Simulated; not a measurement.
# La5Br8, PBE: a self-consistent calculation at fixed positions

Program: an electronic-structure code (development build), plane waves with its own PAW datasets. The cell is a known structure type with other elements put in, at an estimated volume. It was generated, and needn't be a real material.

## Input

Lengths are in Å, energies in eV and positions fractional. Keys for the starting density, mixing and convergence are left out.

```yaml
crystal:
  lattice:
    - [0.0, 3.90986, 0.0]
    - [1.228958, -1.95493, 9.94549]
    - [10.5684, -1.95493, 0.0]
  atoms:
    - { symbol: La, position: [0.5148, 0.6389, 0.3907] }
    - { symbol: La, position: [0.4852, 0.3611, 0.6093] }
    - { symbol: Br, position: [0.9605, 0.165, 0.756] }
    - { symbol: Br, position: [0.0395, 0.835, 0.244] }
    - { symbol: Br, position: [0.6371, 0.1758, 0.0984] }
    - { symbol: Br, position: [0.3629, 0.8242, 0.9016] }
    - { symbol: La, position: [0.0, 0.0, 0.0] }
    - { symbol: Br, position: [0.3324, 0.5036, 0.1612] }
    - { symbol: Br, position: [0.6676, 0.4964, 0.8388] }
    - { symbol: Br, position: [0.294, 0.1602, 0.4278] }
    - { symbol: Br, position: [0.706, 0.8398, 0.5722] }
    - { symbol: La, position: [0.84, 0.3546, 0.3254] }
    - { symbol: La, position: [0.16, 0.6454, 0.6746] }
kpoints:
  mp_grid: { grid: [5, 2, 2], shift: [0.5, 0.5, 0.0] }
magnetization:
  spin_polarized: false
scf:
  occupations: { method: fermi_dirac }
  lower_state_search: "off"
hamiltonian:
  pseudopotentials: { kind: paw }
  xc: pbe
basis:
  ecutwfc: 420
```

## Result

- Free energy: -53535.7759 eV per cell, -4118.1366 eV per atom (its zero depends on the PAW datasets)
- Energy extrapolated to zero smearing: -53535.6541 eV per cell
- Valence electrons: 111
- k-points at the start of the run: 10
- Spin: not polarised

Electrons near each atom are the smooth valence density's integral over a sphere (radii in Å: La 1.40, Br 1.40). The spheres may overlap, only waves up to 11 Å⁻¹ are summed, and the values aren't ionic charges.

| Atom | Electrons |
|---|---|
| La 1 | 8.33 |
| La 2 | 8.33 |
| Br 3 | 6.15 |
| Br 4 | 6.15 |
| Br 5 | 6.16 |
| Br 6 | 6.16 |
| La 7 | 8.26 |
| Br 8 | 6.18 |
| Br 9 | 6.18 |
| Br 10 | 6.19 |
| Br 11 | 6.19 |
| La 12 | 8.34 |
| La 13 | 8.34 |

Long-wave Fourier components of the smooth valence density, as its integral over the cell times exp(-iG·r), in electrons:

| h k l | d, Å | Re | Im |
|---|---|---|---|
| 0 0 1 | 10.489 | -8.36 | 0.00 |
| 0 1 0 | 9.945 | -8.60 | 0.00 |
| 0 1 1 | 7.704 | 11.7 | 0.00 |
| 0 1 -1 | 6.812 | 18.8 | 0.00 |
| 0 0 2 | 5.244 | -3.30 | 0.00 |
| 0 2 0 | 4.973 | -3.85 | 0.00 |
| 0 1 2 | 4.893 | 11.9 | 0.00 |
| 0 2 1 | 4.723 | 17.2 | 0.00 |
| 0 1 -2 | 4.421 | 15.3 | 0.00 |
| 0 2 -1 | 4.294 | 10.2 | 0.00 |
| 0 2 2 | 3.852 | 5.25 | 0.00 |
| 1 0 0 | 3.790 | -3.19 | 0.00 |
| 1 -1 -1 | 3.790 | -3.19 | 0.00 |
| 1 0 -1 | 3.758 | 5.98 | 0.00 |

This state isn't known to be the ground state.
